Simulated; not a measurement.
# NaF11Zr2Pd, a composed functional: a self-consistent calculation at fixed positions

Program: an electronic-structure code (development build), plane waves with its own PAW datasets. The cell is strained, with displaced atoms. It was generated, and needn't be a real material.

## Input

Lengths are in Å, energies in eV and positions fractional. Keys for the starting density, mixing and convergence are left out.

```yaml
crystal:
  lattice:
    - [5.912692, -1.895641, 5.092005]
    - [-0.653748, 5.829977, -0.049952]
    - [-2.330152, -2.142403, 5.096283]
  atoms:
    - { symbol: Na, position: [0.000775, 0.993576, 0.993517] }
    - { symbol: F, position: [0.355481, 0.74658, 0.259613] }
    - { symbol: F, position: [0.658655, 0.256568, 0.729883] }
    - { symbol: F, position: [0.490933, 0.486371, 0.499836] }
    - { symbol: F, position: [0.698073, 0.203775, 0.222556] }
    - { symbol: F, position: [0.296554, 0.795033, 0.774063] }
    - { symbol: Zr, position: [0.231953, 0.508902, 0.503044] }
    - { symbol: Zr, position: [0.773849, 0.503388, 0.505329] }
    - { symbol: Pd, position: [0.500423, 0.00052, 0.992712] }
    - { symbol: F, position: [0.999614, 0.32579, 0.328363] }
    - { symbol: F, position: [0.001798, 0.669097, 0.669897] }
    - { symbol: F, position: [0.303424, 0.217712, 0.204425] }
    - { symbol: F, position: [0.702164, 0.786669, 0.790848] }
    - { symbol: F, position: [0.113358, 0.268319, 0.731971] }
    - { symbol: F, position: [0.886887, 0.735968, 0.262523] }
kpoints:
  mp_grid: { grid: [3, 4, 4], shift: [0.5, 0.5, 0.5] }
magnetization:
  spin_polarized: false
scf:
  occupations: { method: fermi_dirac, width: 0.0721 }
  lower_state_search: "off"
hamiltonian:
  pseudopotentials: { kind: paw }
  xc: { exchange: rpw86, correlation: pbe }
total_charge: -1
basis:
  ecutwfc: 420
```

## Result

- Free energy: -25938.8653 eV per cell, -1729.2577 eV per atom (its zero depends on the PAW datasets)
- Energy extrapolated to zero smearing: -25938.8016 eV per cell
- Valence electrons: 129
- k-points at the start of the run: 24
- Spin: not polarised

Electrons near each atom are the smooth valence density's integral over a sphere (radii in Å: Na 1.40, F 0.96, Zr 1.40, Pd 1.40). The spheres may overlap, only waves up to 11 Å⁻¹ are summed, and the values aren't ionic charges.

| Atom | Electrons |
|---|---|
| Na 1 | 8.29 |
| F 2 | 6.69 |
| F 3 | 6.70 |
| F 4 | 6.74 |
| F 5 | 6.71 |
| F 6 | 6.74 |
| Zr 7 | 10.18 |
| Zr 8 | 10.10 |
| Pd 9 | 17.08 |
| F 10 | 6.74 |
| F 11 | 6.77 |
| F 12 | 6.72 |
| F 13 | 6.73 |
| F 14 | 6.70 |
| F 15 | 6.70 |

Long-wave Fourier components of the smooth valence density, as its integral over the cell times exp(-iG·r), in electrons:

| h k l | d, Å | Re | Im |
|---|---|---|---|
| 1 0 0 | 7.338 | -4.85 | -0.15 |
| 0 0 1 | 5.489 | -4.25 | 1.40 |
| 0 1 0 | 5.397 | -2.41 | 0.23 |
| 1 0 1 | 5.077 | -13.2 | 0.70 |
| 1 -1 0 | 4.954 | -14.3 | -0.20 |
| 1 -1 1 | 4.711 | -6.42 | -1.20 |
| 0 1 -1 | 4.403 | 56.8 | 0.25 |
| 1 0 -1 | 3.931 | -8.31 | -0.35 |
| 1 1 0 | 3.921 | -8.49 | 1.41 |
| 2 0 0 | 3.669 | 3.30 | 1.32 |
| 2 -1 1 | 3.636 | 2.82 | 0.18 |
| 2 0 1 | 3.502 | 40.4 | -1.62 |
| 0 1 1 | 3.462 | 34.9 | 0.76 |
| 2 -1 0 | 3.444 | 38.6 | -0.85 |

This state isn't known to be the ground state.
